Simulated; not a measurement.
# Ni2Cl4, LDA: a self-consistent calculation at fixed positions

Program: an electronic-structure code (development build), plane waves with its own PAW datasets. The cell matches entry 2310380 of the Crystallography Open Database, at 1.033 times its volume per atom.

## Input

Lengths are in Å, energies in eV and positions fractional. Keys for the starting density, mixing and convergence are left out.

```yaml
crystal:
  lattice:
    - [1.76028954, -1.01629809, 11.7251557]
    - [-1.76028954, 1.01630819, 5.86257785]
    - [1.76028954, 3.04891448, 0.0]
  atoms:
    - { symbol: Ni, position: [0.0, 0.0, 0.0], spin: 2, spin_axis: [0.5, 0.86603, 0.0] }
    - { symbol: Ni, position: [0.5, 0.0, 0.5], spin: -2, spin_axis: [0.5, 0.86603, 0.0] }
    - { symbol: Cl, position: [0.2551, 0.2551, 0.0] }
    - { symbol: Cl, position: [0.7551, 0.2551, 0.5] }
    - { symbol: Cl, position: [0.2449, 0.7449, 0.5] }
    - { symbol: Cl, position: [0.7449, 0.7449, 0.0] }
kpoints:
  mp_grid: { grid: [3, 6, 5], shift: [0.0, 0.5, 0.5] }
magnetization:
  noncollinear: true
  spin_orbit: false
scf:
  occupations: { method: fermi_dirac }
hamiltonian:
  pseudopotentials: { kind: paw }
  xc: lda
basis:
  ecutwfc: 420
```

## Result

- Free energy: -15725.7342 eV per cell, -2620.9557 eV per atom (its zero depends on the PAW datasets)
- Energy extrapolated to zero smearing: -15725.7241 eV per cell
- Valence electrons: 64
- k-points at the start of the run: 90 (the crystal's symmetry wasn't imposed)
- Spin: spinor wavefunctions
- Total spin moment of the cell: about (-2.0, -3.5, 0.0) μB

Electrons near each atom are the smooth valence density's integral over a sphere (radii in Å: Ni 1.38, Cl 1.28). The spheres may overlap, only waves up to 11 Å⁻¹ are summed, and the values aren't ionic charges. The spin moments are the program's own, under a smooth weight round each atom that overlaps its neighbours', so an atom can show some of a neighbour's spin and they needn't add up to the total.

| Atom | Electrons | Spin moment (x, y, z), μB |
|---|---|---|
| Ni 1 | 17.27 | -0.70, -1.21, 0.00 |
| Ni 2 | 17.27 | -0.70, -1.21, 0.00 |
| Cl 3 | 6.15 | -0.12, -0.20, 0.00 |
| Cl 4 | 6.15 | -0.12, -0.20, 0.00 |
| Cl 5 | 6.15 | -0.12, -0.20, 0.00 |
| Cl 6 | 6.15 | -0.12, -0.20, 0.00 |

Long-wave Fourier components of the smooth valence density, as its integral over the cell times exp(-iG·r), in electrons:

| h k l | d, Å | Re | Im |
|---|---|---|---|
| 2 1 0 | 5.863 | 35.1 | 0.00 |
| 1 0 -1 | 3.004 | 26.5 | 0.00 |
| 1 0 1 | 3.004 | 26.5 | 0.00 |
| 0 1 0 | 3.004 | 26.5 | 0.00 |
| 4 2 0 | 2.931 | 13.7 | 0.00 |
| 1 1 1 | 2.881 | 13.5 | 0.00 |
| 1 1 -1 | 2.881 | 13.5 | 0.00 |
| 2 0 0 | 2.881 | 13.5 | 0.00 |
| 3 1 -1 | 2.506 | 34.5 | 0.00 |
| 3 1 1 | 2.506 | 34.5 | 0.00 |
| 2 2 0 | 2.506 | 34.5 | 0.00 |
| 3 2 1 | 2.304 | 21.8 | 0.00 |
| 3 2 -1 | 2.304 | 21.8 | 0.00 |
| 4 1 0 | 2.304 | 21.8 | 0.00 |

This state isn't known to be the ground state.
